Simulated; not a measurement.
# F2La2I2, a composed functional: a self-consistent calculation at fixed positions

Program: an electronic-structure code (development build), plane waves with its own PAW datasets. The cell is a known structure type with other elements put in, then strained and with its atoms displaced. It was generated, and needn't be a real material.

## Input

Lengths are in Å, energies in eV and positions fractional. Keys for the starting density, mixing and convergence are left out.

```yaml
crystal:
  lattice:
    - [4.297287, 0.021673, 0.004899]
    - [0.021673, 4.224934, -0.013388]
    - [0.008707, -0.023795, 7.547244]
  atoms:
    - { symbol: F, position: [0.997262, 0.987158, 0.00452] }
    - { symbol: F, position: [0.498755, 0.521955, 0.005126] }
    - { symbol: La, position: [0.505567, 0.988195, 0.157091] }
    - { symbol: La, position: [0.994017, 0.516238, 0.840262] }
    - { symbol: I, position: [0.501785, 0.000423, 0.631726] }
    - { symbol: I, position: [0.995674, 0.49011, 0.365785] }
kpoints:
  mp_grid: { grid: [4, 4, 3], shift: [0.0, 0.0, 0.5] }
magnetization:
  spin_polarized: false
scf:
  occupations: { method: fermi_dirac, width: 0.0112 }
  lower_state_search: "off"
hamiltonian:
  pseudopotentials: { kind: paw }
  xc: { exchange: slater, correlation: vwn5 }
basis:
  ecutwfc: 420
```

## Result

- Free energy: -28462.5168 eV per cell, -4743.7528 eV per atom (its zero depends on the PAW datasets)
- Energy extrapolated to zero smearing: -28462.5149 eV per cell
- Valence electrons: 70
- k-points at the start of the run: 26
- Spin: not polarised

Electrons near each atom are the smooth valence density's integral over a sphere (radii in Å: F 0.96, La 1.40, I 1.40). The spheres may overlap, only waves up to 11 Å⁻¹ are summed, and the values aren't ionic charges.

| Atom | Electrons |
|---|---|
| F 1 | 6.74 |
| F 2 | 6.75 |
| La 3 | 8.33 |
| La 4 | 8.30 |
| I 5 | 15.14 |
| I 6 | 15.15 |

Long-wave Fourier components of the smooth valence density, as its integral over the cell times exp(-iG·r), in electrons:

| h k l | d, Å | Re | Im |
|---|---|---|---|
| 0 0 1 | 7.547 | 2.53 | -0.48 |
| 1 0 0 | 4.297 | -0.03 | 1.04 |
| 0 1 0 | 4.225 | 0.11 | 1.63 |
| 0 0 2 | 3.774 | 4.86 | -0.81 |
| 1 0 1 | 3.738 | 0.19 | -8.45 |
| 1 0 -1 | 3.731 | -0.08 | 8.40 |
| 0 1 -1 | 3.696 | 0.60 | -6.18 |
| 0 1 1 | 3.676 | -0.64 | 10.8 |
| 1 1 0 | 3.028 | -17.8 | -0.83 |
| 1 -1 0 | 2.997 | -17.5 | 0.76 |
| 1 0 2 | 2.839 | -0.58 | 25.8 |
| 1 0 -2 | 2.832 | -0.26 | -25.9 |
| 0 1 -2 | 2.823 | -0.10 | 26.5 |
| 1 1 -1 | 2.813 | 20.2 | 0.62 |

This state isn't known to be the ground state.
